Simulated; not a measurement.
# Zn7F16, PBEsol: a self-consistent calculation at fixed positions

Program: an electronic-structure code (development build), plane waves with its own PAW datasets. The cell is a crystal's, with a point defect. It was generated, and needn't be a real material.

## Input

Lengths are in Å, energies in eV and positions fractional. Keys for the starting density, mixing and convergence are left out.

```yaml
crystal:
  lattice:
    - [4.72800987, 4.72800987, 0.0]
    - [-4.72800987, 4.72800987, 0.0]
    - [0.0, 0.0, 6.24097303]
  atoms:
    - { symbol: Zn, position: [0.0, 0.0, 0.5] }
    - { symbol: Zn, position: [0.5, 0.5, 0.0] }
    - { symbol: Zn, position: [0.5, 0.5, 0.5] }
    - { symbol: Zn, position: [0.5, 0.0, 0.25] }
    - { symbol: Zn, position: [0.5, 0.0, 0.75] }
    - { symbol: Zn, position: [0.0, 0.5, 0.25] }
    - { symbol: Zn, position: [0.0, 0.5, 0.75] }
    - { symbol: F, position: [0.304, 0.0, 0.0], spin: 3.0 }
    - { symbol: F, position: [0.304, 0.0, 0.5] }
    - { symbol: F, position: [0.804, 0.5, 0.0] }
    - { symbol: F, position: [0.804, 0.5, 0.5] }
    - { symbol: F, position: [0.696, 0.0, 0.0], spin: -3.0 }
    - { symbol: F, position: [0.696, 0.0, 0.5] }
    - { symbol: F, position: [0.196, 0.5, 0.0] }
    - { symbol: F, position: [0.196, 0.5, 0.5] }
    - { symbol: F, position: [0.5, 0.696, 0.25] }
    - { symbol: F, position: [0.5, 0.696, 0.75] }
    - { symbol: F, position: [0.0, 0.196, 0.25], spin: 3.0 }
    - { symbol: F, position: [0.0, 0.196, 0.75], spin: -3.0 }
    - { symbol: F, position: [0.5, 0.304, 0.25] }
    - { symbol: F, position: [0.5, 0.304, 0.75] }
    - { symbol: F, position: [0.0, 0.804, 0.25], spin: -3.0 }
    - { symbol: F, position: [0.0, 0.804, 0.75], spin: 3.0 }
kpoints:
  mp_grid: { grid: [3, 3, 3], shift: [0.0, 0.0, 0.0] }
magnetization:
  spin_polarized: true
scf:
  occupations: { method: gaussian, width: 0.0186 }
  lower_state_search: "off"
hamiltonian:
  pseudopotentials: { kind: paw }
  xc: pbesol
basis:
  ecutwfc: 420
total_charge: -1
```

## Result

- Free energy: -35773.0379 eV per cell, -1555.3495 eV per atom (its zero depends on the PAW datasets)
- Valence electrons: 197
- Spin: collinear
- Total spin moment of the cell: about -1.0 μB

Electrons near each atom are the smooth valence density's integral over a sphere (radii in Å: Zn 1.40, F 0.96). The spheres may overlap, only waves up to 11 Å⁻¹ are summed, and the values aren't ionic charges. The spin moments are the program's own, from other spheres that don't overlap.

| Atom | Electrons | Spin moment, μB |
|---|---|---|
| Zn 1 | 11.56 | -0.09 |
| Zn 2 | 11.61 | 0.00 |
| Zn 3 | 11.64 | 0.00 |
| Zn 4 | 11.62 | -0.03 |
| Zn 5 | 11.62 | -0.03 |
| Zn 6 | 11.60 | -0.05 |
| Zn 7 | 11.60 | -0.05 |
| F 8 | 6.64 | -0.12 |
| F 9 | 6.73 | -0.01 |
| F 10 | 6.73 | -0.02 |
| F 11 | 6.73 | -0.01 |
| F 12 | 6.64 | -0.12 |
| F 13 | 6.73 | -0.01 |
| F 14 | 6.73 | -0.02 |
| F 15 | 6.73 | -0.01 |
| F 16 | 6.73 | 0.00 |
| F 17 | 6.73 | 0.00 |
| F 18 | 6.65 | -0.11 |
| F 19 | 6.65 | -0.11 |
| F 20 | 6.73 | 0.00 |
| F 21 | 6.73 | 0.00 |
| F 22 | 6.65 | -0.11 |
| F 23 | 6.65 | -0.11 |

Long-wave Fourier components of the smooth valence density, as its integral over the cell times exp(-iG·r), in electrons:

| h k l | d, Å | Re | Im |
|---|---|---|---|
| 0 1 0 | 6.686 | -10.6 | 0.00 |
| 1 0 0 | 6.686 | -10.6 | 0.00 |
| 0 0 1 | 6.241 | -10.5 | 0.00 |
| 1 1 0 | 4.728 | -9.90 | 0.00 |
| 1 -1 0 | 4.728 | -9.90 | 0.00 |
| 0 1 1 | 4.562 | -9.68 | 0.00 |
| 0 1 -1 | 4.562 | -9.68 | 0.00 |
| 1 0 1 | 4.562 | -9.81 | 0.00 |
| 1 0 -1 | 4.562 | -9.81 | 0.00 |
| 1 1 1 | 3.769 | -9.16 | 0.00 |
| 1 1 -1 | 3.769 | -9.16 | 0.00 |
| 1 -1 1 | 3.769 | -9.16 | 0.00 |
| 1 -1 -1 | 3.769 | -9.16 | 0.00 |
| 0 2 0 | 3.343 | 71.4 | 0.00 |

This state isn't known to be the ground state.
